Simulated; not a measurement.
# Sb, PBE: a self-consistent calculation at fixed positions

Program: an electronic-structure code (development build), plane waves with its own PAW datasets. The system is an isolated atom, molecule or cluster in a periodic box.

## Input

Lengths are in Å, energies in eV and positions fractional. Keys for the starting density, mixing and convergence are left out.

```yaml
crystal:
  lattice:
    - [9.04629, 0.0, 0.0]
    - [0.0, 8.517887, 0.0]
    - [0.0, 0.0, 6.461292]
  atoms:
    - { symbol: Sb, position: [0.843865, 0.298255, 0.260398] }
kpoints:
  mp_grid: { grid: [1, 1, 1], shift: [0.0, 0.0, 0.0] }
magnetization:
  spin_polarized: false
scf:
  occupations: { method: fermi_dirac }
  lower_state_search: "off"
hamiltonian:
  pseudopotentials: { kind: paw }
  xc: pbe
basis:
  ecutwfc: 420
```

## Result

- Free energy: -6480.7043 eV per cell, -6480.7043 eV per atom (its zero depends on the PAW datasets)
- Energy extrapolated to zero smearing: -6480.4975 eV per cell
- Valence electrons: 15
- k-points at the start of the run: 1
- Spin: not polarised

Electrons near each atom are the smooth valence density's integral over a sphere (radii in Å: Sb 1.40). The spheres may overlap, only waves up to 11 Å⁻¹ are summed, and the values aren't ionic charges.

| Atom | Electrons |
|---|---|
| Sb 1 | 12.80 |

Long-wave Fourier components of the smooth valence density, as its integral over the cell times exp(-iG·r), in electrons:

| h k l | d, Å | Re | Im |
|---|---|---|---|
| 1 0 0 | 9.046 | 7.73 | 11.5 |
| 0 1 0 | 8.518 | -4.11 | -13.1 |
| 0 0 1 | 6.461 | -0.85 | -13.0 |
| 1 1 0 | 6.201 | 8.05 | -10.0 |
| 1 -1 0 | 6.201 | -12.3 | 3.63 |
| 1 0 1 | 5.258 | 9.69 | -7.44 |
| 1 0 -1 | 5.258 | -10.6 | 6.12 |
| 0 1 1 | 5.148 | -11.3 | 4.37 |
| 0 1 -1 | 5.148 | 11.8 | -2.86 |
| 2 0 0 | 4.523 | -4.34 | 10.5 |
| 1 1 1 | 4.474 | -9.33 | -6.55 |
| 1 1 -1 | 4.474 | 8.39 | 7.71 |
| 1 -1 1 | 4.474 | 3.93 | 10.7 |
| 1 -1 -1 | 4.474 | -2.50 | -11.1 |

This state isn't known to be the ground state.
